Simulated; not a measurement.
# GdO2Rb, PBE: a self-consistent calculation at fixed positions

Program: an electronic-structure code (development build), plane waves with its own PAW datasets. The cell matches entry 1534332 of the Crystallography Open Database, at 1.030 times its volume per atom.

## Input

Lengths are in Å, energies in eV and positions fractional. Keys for the starting density, mixing and convergence are left out.

```yaml
crystal:
  lattice:
    - [3.583176, 0.0, 0.0]
    - [-1.791588, 3.103124, 0.0]
    - [-1.791588, 1.034375, 6.591378]
  atoms:
    - { symbol: Gd, position: [0.5, 0.5, 0.5] }
    - { symbol: O, position: [0.22, 0.78, 0.66] }
    - { symbol: O, position: [0.78, 0.22, 0.34] }
    - { symbol: Rb, position: [0.0, 0.0, 0.0] }
kpoints:
  mp_grid: { grid: [6, 6, 3], shift: [0.5, 0.5, 0.0] }
magnetization:
  spin_polarized: false
scf:
  occupations: { method: fermi_dirac }
  lower_state_search: "off"
hamiltonian:
  pseudopotentials: { kind: paw }
  xc: pbe
basis:
  ecutwfc: 420
```

## Result

- Free energy: -13732.3525 eV per cell, -3433.0881 eV per atom (its zero depends on the PAW datasets)
- Energy extrapolated to zero smearing: -13731.9851 eV per cell
- Valence electrons: 39
- k-points at the start of the run: 33
- Spin: not polarised

Electrons near each atom are the smooth valence density's integral over a sphere (radii in Å: Gd 1.40, O 0.95, Rb 1.40). The spheres may overlap, only waves up to 11 Å⁻¹ are summed, and the values aren't ionic charges.

| Atom | Electrons |
|---|---|
| Gd 1 | 15.99 |
| O 2 | 5.63 |
| O 3 | 5.63 |
| Rb 4 | 7.49 |

Long-wave Fourier components of the smooth valence density, as its integral over the cell times exp(-iG·r), in electrons:

| h k l | d, Å | Re | Im |
|---|---|---|---|
| 0 0 1 | 6.591 | -14.6 | 0.00 |
| 0 0 2 | 3.296 | 11.8 | 0.00 |
| 1 0 0 | 3.066 | -4.66 | 0.00 |
| 1 -1 -1 | 3.066 | -4.66 | 0.00 |
| 0 1 0 | 3.066 | -4.66 | 0.00 |
| 1 0 -1 | 2.961 | 6.07 | 0.00 |
| 0 1 1 | 2.961 | 6.07 | 0.00 |
| 1 -1 0 | 2.961 | 6.07 | 0.00 |
| 1 0 1 | 2.628 | 18.9 | 0.00 |
| 1 -1 -2 | 2.628 | 18.9 | 0.00 |
| 0 1 -1 | 2.628 | 18.9 | 0.00 |
| 0 1 2 | 2.441 | 0.55 | 0.00 |
| 1 0 -2 | 2.441 | 0.55 | 0.00 |
| 1 -1 1 | 2.441 | 0.55 | 0.00 |

This state isn't known to be the ground state.
